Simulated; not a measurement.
# Rh4Pt2, PBE: a self-consistent calculation at fixed positions

Program: an electronic-structure code (development build), plane waves with its own PAW datasets. The cell is disordered. It was generated, and needn't be a real material.

## Input

Lengths are in Å, energies in eV and positions fractional. Keys for the starting density, mixing and convergence are left out.

```yaml
crystal:
  lattice:
    - [4.976292, -0.092761, 0.156791]
    - [-0.113476, 3.612036, -0.091155]
    - [-0.30504, 0.404254, 4.793413]
  atoms:
    - { symbol: Rh, position: [0.006811, 0.753413, 0.637446] }
    - { symbol: Rh, position: [0.796179, 0.265679, 0.402285] }
    - { symbol: Rh, position: [0.106844, 0.858733, 0.108597] }
    - { symbol: Rh, position: [0.49447, 0.75608, 0.59885] }
    - { symbol: Pt, position: [0.357848, 0.352448, 0.242329] }
    - { symbol: Pt, position: [0.636538, 0.846733, 0.063748] }
kpoints:
  mp_grid: { grid: [4, 5, 4], shift: [0.5, 0.5, 0.0] }
magnetization:
  spin_polarized: false
scf:
  occupations: { method: fermi_dirac }
  lower_state_search: "off"
hamiltonian:
  pseudopotentials: { kind: paw }
  xc: pbe
basis:
  ecutwfc: 420
```

## Result

- Free energy: -50649.8852 eV per cell, -8441.6475 eV per atom (its zero depends on the PAW datasets)
- Energy extrapolated to zero smearing: -50649.7546 eV per cell
- Valence electrons: 104
- k-points at the start of the run: 40
- Spin: not polarised

Electrons near each atom are the smooth valence density's integral over a sphere (radii in Å: Rh 1.40, Pt 1.40). The spheres may overlap, only waves up to 11 Å⁻¹ are summed, and the values aren't ionic charges.

| Atom | Electrons |
|---|---|
| Rh 1 | 16.75 |
| Rh 2 | 17.05 |
| Rh 3 | 17.17 |
| Rh 4 | 16.83 |
| Pt 5 | 17.99 |
| Pt 6 | 17.75 |

Long-wave Fourier components of the smooth valence density, as its integral over the cell times exp(-iG·r), in electrons:

| h k l | d, Å | Re | Im |
|---|---|---|---|
| 1 0 0 | 4.971 | -3.78 | 3.34 |
| 0 0 1 | 4.809 | -6.94 | -18.3 |
| 0 1 0 | 3.604 | 6.85 | 21.9 |
| 1 0 -1 | 3.510 | 2.05 | -11.4 |
| 1 0 1 | 3.405 | -4.59 | -1.34 |
| 1 -1 0 | 2.988 | 2.13 | 1.42 |
| 0 1 1 | 2.970 | -9.33 | 7.98 |
| 1 1 0 | 2.852 | 7.28 | 7.21 |
| 0 1 -1 | 2.805 | 29.4 | 5.97 |
| 1 -1 -1 | 2.618 | 10.8 | 3.64 |
| 2 0 0 | 2.485 | 9.12 | -4.06 |
| 1 1 1 | 2.485 | -2.59 | 1.01 |
| 1 -1 1 | 2.465 | 10.2 | -7.02 |
| 1 1 -1 | 2.422 | -13.9 | 9.21 |

This state isn't known to be the ground state.
